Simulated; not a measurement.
# Ru4La2, LDA: a self-consistent calculation at fixed positions

Program: an electronic-structure code (development build), plane waves with its own PAW datasets. The cell matches entry 1523459 of the Crystallography Open Database, at 0.973 times its volume per atom.

## Input

Lengths are in Å, energies in eV and positions fractional. Keys for the starting density, mixing and convergence are left out.

```yaml
crystal:
  lattice:
    - [0.0, 3.81978642, 3.81978642]
    - [3.81978642, 0.0, 3.81978642]
    - [3.81978642, 3.81978642, 0.0]
  atoms:
    - { symbol: Ru, position: [0.625, 0.625, 0.625] }
    - { symbol: Ru, position: [0.125, 0.625, 0.625] }
    - { symbol: Ru, position: [0.625, 0.625, 0.125] }
    - { symbol: Ru, position: [0.625, 0.125, 0.625] }
    - { symbol: La, position: [0.0, 0.0, 0.0] }
    - { symbol: La, position: [0.25, 0.25, 0.25] }
kpoints:
  mp_grid: { grid: [4, 4, 4], shift: [0.0, 0.0, 0.0] }
magnetization:
  spin_polarized: false
scf:
  occupations: { method: methfessel_paxton, width: 0.097 }
  lower_state_search: "off"
hamiltonian:
  pseudopotentials: { kind: paw }
  xc: lda
basis:
  ecutwfc: 420
```

## Result

- Free energy: -35185.6368 eV per cell, -5864.2728 eV per atom (its zero depends on the PAW datasets)
- Energy extrapolated to zero smearing: -35185.6342 eV per cell
- Valence electrons: 86
- k-points at the start of the run: 8
- Spin: not polarised

Electrons near each atom are the smooth valence density's integral over a sphere (radii in Å: Ru 1.40, La 1.40). The spheres may overlap, only waves up to 11 Å⁻¹ are summed, and the values aren't ionic charges.

| Atom | Electrons |
|---|---|
| Ru 1 | 15.24 |
| Ru 2 | 15.24 |
| Ru 3 | 15.24 |
| Ru 4 | 15.24 |
| La 5 | 8.42 |
| La 6 | 8.42 |

Long-wave Fourier components of the smooth valence density, as its integral over the cell times exp(-iG·r), in electrons:

| h k l | d, Å | Re | Im |
|---|---|---|---|
| 0 0 1 | 4.411 | -11.0 | 11.0 |
| 0 1 0 | 4.411 | -11.0 | 11.0 |
| 1 0 0 | 4.411 | -11.0 | 11.0 |
| 1 1 1 | 4.411 | -11.0 | -11.0 |
| 1 2 1 | 2.701 | 6.41 | 0.00 |
| 2 1 1 | 2.701 | 6.41 | 0.00 |
| 0 1 -1 | 2.701 | 6.41 | 0.00 |
| 1 0 -1 | 2.701 | 6.41 | 0.00 |
| 1 1 2 | 2.701 | 6.41 | 0.00 |
| 1 -1 0 | 2.701 | 6.41 | 0.00 |
| 0 1 2 | 2.303 | 12.4 | 12.4 |
| 0 2 1 | 2.303 | 12.4 | 12.4 |
| 1 0 2 | 2.303 | 12.4 | 12.4 |
| 1 2 2 | 2.303 | 12.4 | -12.4 |

This state isn't known to be the ground state.
